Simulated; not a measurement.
# MoS2, RPBE with spin-orbit coupling: a self-consistent calculation at fixed positions

Program: an electronic-structure code (development build), plane waves with its own PAW datasets. The cell matches entry 4124624 of the Crystallography Open Database, at 1.032 times its volume per atom.

## Input

Lengths are in Å, energies in eV and positions fractional. Keys for the starting density, mixing and convergence are left out.

```yaml
crystal:
  lattice:
    - [3.20409, 0.0, 0.0]
    - [-1.602045, 2.774827, 0.0]
    - [-1.602045, 0.924942, 6.178812]
  atoms:
    - { symbol: Mo, position: [0.0, 0.0, 0.0], spin: 2, spin_axis: [-0.24839, 0.14341, 0.95799] }
    - { symbol: S, position: [0.75, 0.25, 0.25] }
    - { symbol: S, position: [0.25, 0.75, 0.75] }
kpoints:
  mp_grid: { grid: [7, 7, 3], shift: [0.0, 0.0, 0.0] }
magnetization:
  noncollinear: true
  spin_orbit: true
scf:
  occupations: { method: fermi_dirac }
hamiltonian:
  pseudopotentials: { kind: paw_fr }
  xc: rpbe
basis:
  ecutwfc: 420
```

## Result

- Free energy: -6776.9753 eV per cell, -2258.9918 eV per atom (its zero depends on the PAW datasets)
- Energy extrapolated to zero smearing: -6776.9524 eV per cell
- Valence electrons: 26
- k-points at the start of the run: 74
- Spin: spinor wavefunctions, with every site's spin moment under 0.01 μB

Electrons near each atom are the smooth valence density's integral over a sphere (radii in Å: Mo 1.40, S 1.32). The spheres may overlap, only waves up to 11 Å⁻¹ are summed, and the values aren't ionic charges.

| Atom | Electrons |
|---|---|
| Mo 1 | 12.89 |
| S 2 | 5.48 |
| S 3 | 5.48 |

Long-wave Fourier components of the smooth valence density, as its integral over the cell times exp(-iG·r), in electrons:

| h k l | d, Å | Re | Im |
|---|---|---|---|
| 0 0 1 | 6.179 | 11.9 | 0.00 |
| 0 0 2 | 3.089 | 2.42 | 0.00 |
| 0 1 0 | 2.744 | 6.99 | 0.00 |
| 1 0 0 | 2.744 | 6.99 | 0.00 |
| 1 -1 -1 | 2.744 | 6.99 | 0.00 |
| 0 1 1 | 2.658 | 2.56 | 0.00 |
| 1 0 -1 | 2.658 | 2.56 | 0.00 |
| 1 -1 0 | 2.658 | 2.56 | 0.00 |
| 0 1 -1 | 2.381 | 8.85 | 0.00 |
| 1 0 1 | 2.381 | 8.85 | 0.00 |
| 1 -1 -2 | 2.381 | 8.85 | 0.00 |
| 0 1 2 | 2.221 | 5.12 | 0.00 |
| 1 0 -2 | 2.221 | 5.12 | 0.00 |
| 1 -1 1 | 2.221 | 5.12 | 0.00 |

This state isn't known to be the ground state.
